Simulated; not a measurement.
# Nb5Pd4P4Pb2Br2F2, PBE: a self-consistent calculation at fixed positions

Program: an electronic-structure code (development build), plane waves with its own PAW datasets. The cell is a stack of two films. It was generated, and needn't be a real material.

## Input

Lengths are in Å, energies in eV and positions fractional. Keys for the starting density, mixing and convergence are left out.

```yaml
crystal:
  lattice:
    - [3.826233, 0.074425, 0.004455]
    - [-0.748495, 7.256574, 0.172747]
    - [0.013428, 0.275249, 11.927002]
  atoms:
    - { symbol: Nb, position: [0.230566, 0.44315, 0.497921] }
    - { symbol: Nb, position: [0.879198, 0.756177, 0.454287] }
    - { symbol: Nb, position: [0.254913, 0.511388, 0.106886] }
    - { symbol: Nb, position: [0.578049, 0.131803, 0.530643] }
    - { symbol: Nb, position: [0.694559, 0.38076, 0.315307] }
    - { symbol: Pd, position: [0.467383, 0.924464, 0.097946] }
    - { symbol: Pd, position: [0.088273, 0.157109, 0.200891] }
    - { symbol: Pd, position: [0.488377, 0.964288, 0.335355] }
    - { symbol: Pd, position: [0.877417, 0.730997, 0.221028] }
    - { symbol: P, position: [0.069051, 0.137443, 0.391369] }
    - { symbol: P, position: [0.319544, 0.632159, 0.31678] }
    - { symbol: P, position: [0.882745, 0.750451, 0.03146] }
    - { symbol: P, position: [0.633104, 0.2579, 0.101445] }
    - { symbol: Pb, position: [0.652135, 0.621591, 0.884702] }
    - { symbol: Pb, position: [0.138991, 0.21686, 0.687691] }
    - { symbol: Br, position: [0.653439, 0.071166, 0.885758] }
    - { symbol: Br, position: [0.143183, 0.777715, 0.689107] }
    - { symbol: F, position: [0.140729, 0.417675, 0.88286] }
    - { symbol: F, position: [0.630544, 0.424318, 0.689841] }
kpoints:
  mp_grid: { grid: [5, 3, 2], shift: [0.0, 0.5, 0.5] }
magnetization:
  spin_polarized: false
scf:
  occupations: { method: fermi_dirac }
  lower_state_search: "off"
hamiltonian:
  pseudopotentials: { kind: paw }
  xc: pbe
basis:
  ecutwfc: 420
```

## Result

- Free energy: -84671.0832 eV per cell, -4456.3728 eV per atom (its zero depends on the PAW datasets)
- Energy extrapolated to zero smearing: -84670.8920 eV per cell
- Valence electrons: 213
- k-points at the start of the run: 15
- Spin: not polarised

Electrons near each atom are the smooth valence density's integral over a sphere (radii in Å: Nb 1.40, Pd 1.40, P 1.39, Pb 1.40, Br 1.40, F 0.96). The spheres may overlap, only waves up to 11 Å⁻¹ are summed, and the values aren't ionic charges.

| Atom | Electrons |
|---|---|
| Nb 1 | 11.49 |
| Nb 2 | 11.29 |
| Nb 3 | 11.39 |
| Nb 4 | 11.56 |
| Nb 5 | 11.49 |
| Pd 6 | 17.54 |
| Pd 7 | 17.79 |
| Pd 8 | 17.77 |
| Pd 9 | 17.95 |
| P 10 | 5.38 |
| P 11 | 5.39 |
| P 12 | 5.39 |
| P 13 | 4.91 |
| Pb 14 | 12.19 |
| Pb 15 | 12.11 |
| Br 16 | 6.03 |
| Br 17 | 6.02 |
| F 18 | 6.65 |
| F 19 | 6.65 |

Long-wave Fourier components of the smooth valence density, as its integral over the cell times exp(-iG·r), in electrons:

| h k l | d, Å | Re | Im |
|---|---|---|---|
| 0 0 1 | 11.917 | -5.05 | -47.5 |
| 0 1 0 | 7.264 | 3.76 | -0.87 |
| 0 1 1 | 6.336 | 10.8 | -5.21 |
| 0 1 -1 | 6.077 | -17.9 | 35.0 |
| 0 0 2 | 5.958 | -16.6 | -7.73 |
| 0 1 2 | 4.717 | -14.3 | -2.64 |
| 0 1 -2 | 4.505 | 5.04 | 13.9 |
| 0 0 3 | 3.972 | -13.6 | 1.31 |
| 1 0 0 | 3.814 | -7.10 | 0.15 |
| 1 0 1 | 3.639 | 0.25 | -1.35 |
| 0 2 0 | 3.632 | -0.49 | -2.81 |
| 1 0 -1 | 3.625 | -5.02 | -1.27 |
| 0 1 3 | 3.556 | 12.6 | -10.6 |
| 0 2 1 | 3.521 | 11.2 | -5.19 |

This state isn't known to be the ground state.
